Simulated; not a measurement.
# FeAl11As12, PBE +U: a self-consistent calculation at fixed positions

Program: an electronic-structure code (development build), plane waves with its own PAW datasets. The cell is a crystal's, with a point defect. It was generated, and needn't be a real material.

## Input

Lengths are in Å, energies in eV and positions fractional. Keys for the starting density, mixing and convergence are left out.

```yaml
crystal:
  lattice:
    - [0.0, 5.63056597, 5.63056597]
    - [5.63056597, 0.0, 5.63056597]
    - [8.44584896, 8.44584896, 0.0]
  atoms:
    - { symbol: Fe, position: [0.0, 0.0, 0.0], spin: 4.0 }
    - { symbol: Al, position: [0.0, 0.0, 0.333333333] }
    - { symbol: Al, position: [0.0, 0.0, 0.666666667] }
    - { symbol: Al, position: [0.0, 0.5, 0.0] }
    - { symbol: Al, position: [0.0, 0.5, 0.333333333] }
    - { symbol: Al, position: [0.0, 0.5, 0.666666667] }
    - { symbol: Al, position: [0.5, 0.0, 0.0] }
    - { symbol: Al, position: [0.5, 0.0, 0.333333333] }
    - { symbol: Al, position: [0.5, 0.0, 0.666666667] }
    - { symbol: Al, position: [0.5, 0.5, 0.0] }
    - { symbol: Al, position: [0.5, 0.5, 0.333333333] }
    - { symbol: Al, position: [0.5, 0.5, 0.666666667] }
    - { symbol: As, position: [0.125, 0.125, 0.083333333] }
    - { symbol: As, position: [0.125, 0.125, 0.416666667] }
    - { symbol: As, position: [0.125, 0.125, 0.75] }
    - { symbol: As, position: [0.125, 0.625, 0.083333333] }
    - { symbol: As, position: [0.125, 0.625, 0.416666667] }
    - { symbol: As, position: [0.125, 0.625, 0.75] }
    - { symbol: As, position: [0.625, 0.125, 0.083333333] }
    - { symbol: As, position: [0.625, 0.125, 0.416666667] }
    - { symbol: As, position: [0.625, 0.125, 0.75] }
    - { symbol: As, position: [0.625, 0.625, 0.083333333] }
    - { symbol: As, position: [0.625, 0.625, 0.416666667] }
    - { symbol: As, position: [0.625, 0.625, 0.75] }
kpoints:
  mp_grid: { grid: [3, 3, 2], shift: [0.0, 0.0, 0.5] }
magnetization:
  spin_polarized: true
scf:
  occupations: { method: fermi_dirac }
hamiltonian:
  pseudopotentials: { kind: paw }
  xc: pbe
  hubbard:
    projectors: all-electron-ortho-atomic
    sites: [{ species: Fe, l: d, u_eff: 5.54 }]
basis:
  ecutwfc: 420
total_charge: -1
```

## Result

- Free energy: -68666.8283 eV per cell, -2861.1178 eV per atom (its zero depends on the PAW datasets)
- Energy extrapolated to zero smearing: -68666.8271 eV per cell
- Valence electrons: 230
- k-points at the start of the run: 9 (the crystal's symmetry wasn't imposed)
- Spin: collinear

Electrons near each atom are the smooth valence density's integral over a sphere (radii in Å: Fe 1.40, Al 1.40, As 1.40). The spheres may overlap, only waves up to 11 Å⁻¹ are summed, and the values aren't ionic charges. The spin moments are the program's own, from other spheres that don't overlap.

| Atom | Electrons | Spin moment, μB |
|---|---|---|
| Fe 1 | 15.37 | 3.43 |
| Al 2 | 2.28 | 0.01 |
| Al 3 | 2.28 | 0.01 |
| Al 4 | 2.27 | 0.01 |
| Al 5 | 2.27 | 0.00 |
| Al 6 | 2.28 | 0.00 |
| Al 7 | 2.27 | 0.01 |
| Al 8 | 2.27 | 0.01 |
| Al 9 | 2.28 | 0.01 |
| Al 10 | 2.27 | 0.01 |
| Al 11 | 2.27 | 0.00 |
| Al 12 | 2.27 | 0.00 |
| As 13 | 14.37 | 0.01 |
| As 14 | 14.37 | 0.01 |
| As 15 | 14.37 | 0.00 |
| As 16 | 14.37 | 0.01 |
| As 17 | 14.36 | 0.00 |
| As 18 | 14.36 | 0.00 |
| As 19 | 14.37 | 0.01 |
| As 20 | 14.36 | 0.00 |
| As 21 | 14.36 | 0.00 |
| As 22 | 14.36 | 0.00 |
| As 23 | 14.36 | 0.00 |
| As 24 | 14.36 | 0.00 |

Eigenvalues of the Hubbard occupation matrices (spin up; spin down):

- Fe 1 3d: 0.99 0.99 0.99 0.99 1.00; 0.03 0.09 0.13 0.14 0.98

Long-wave Fourier components of the smooth valence density, as its integral over the cell times exp(-iG·r), in electrons:

| h k l | d, Å | Re | Im |
|---|---|---|---|
| 0 0 1 | 9.752 | 12.9 | -0.04 |
| 1 1 1 | 6.896 | 12.7 | 0.05 |
| 0 1 1 | 6.502 | 12.6 | -0.02 |
| 1 0 1 | 6.502 | 12.6 | -0.01 |
| 0 1 0 | 6.502 | 12.7 | -0.11 |
| 1 0 0 | 6.502 | 12.7 | -0.11 |
| 1 1 2 | 5.631 | 12.5 | 0.08 |
| 1 1 0 | 5.631 | 12.4 | 0.00 |
| 0 0 2 | 4.876 | 12.3 | -0.20 |
| 0 1 2 | 4.731 | 12.1 | -0.02 |
| 1 0 2 | 4.731 | 12.1 | -0.02 |
| 1 0 -1 | 4.731 | 12.1 | -0.03 |
| 0 1 -1 | 4.731 | 12.2 | -0.03 |
| 1 1 3 | 3.981 | 11.8 | 0.00 |

This state isn't known to be the ground state.
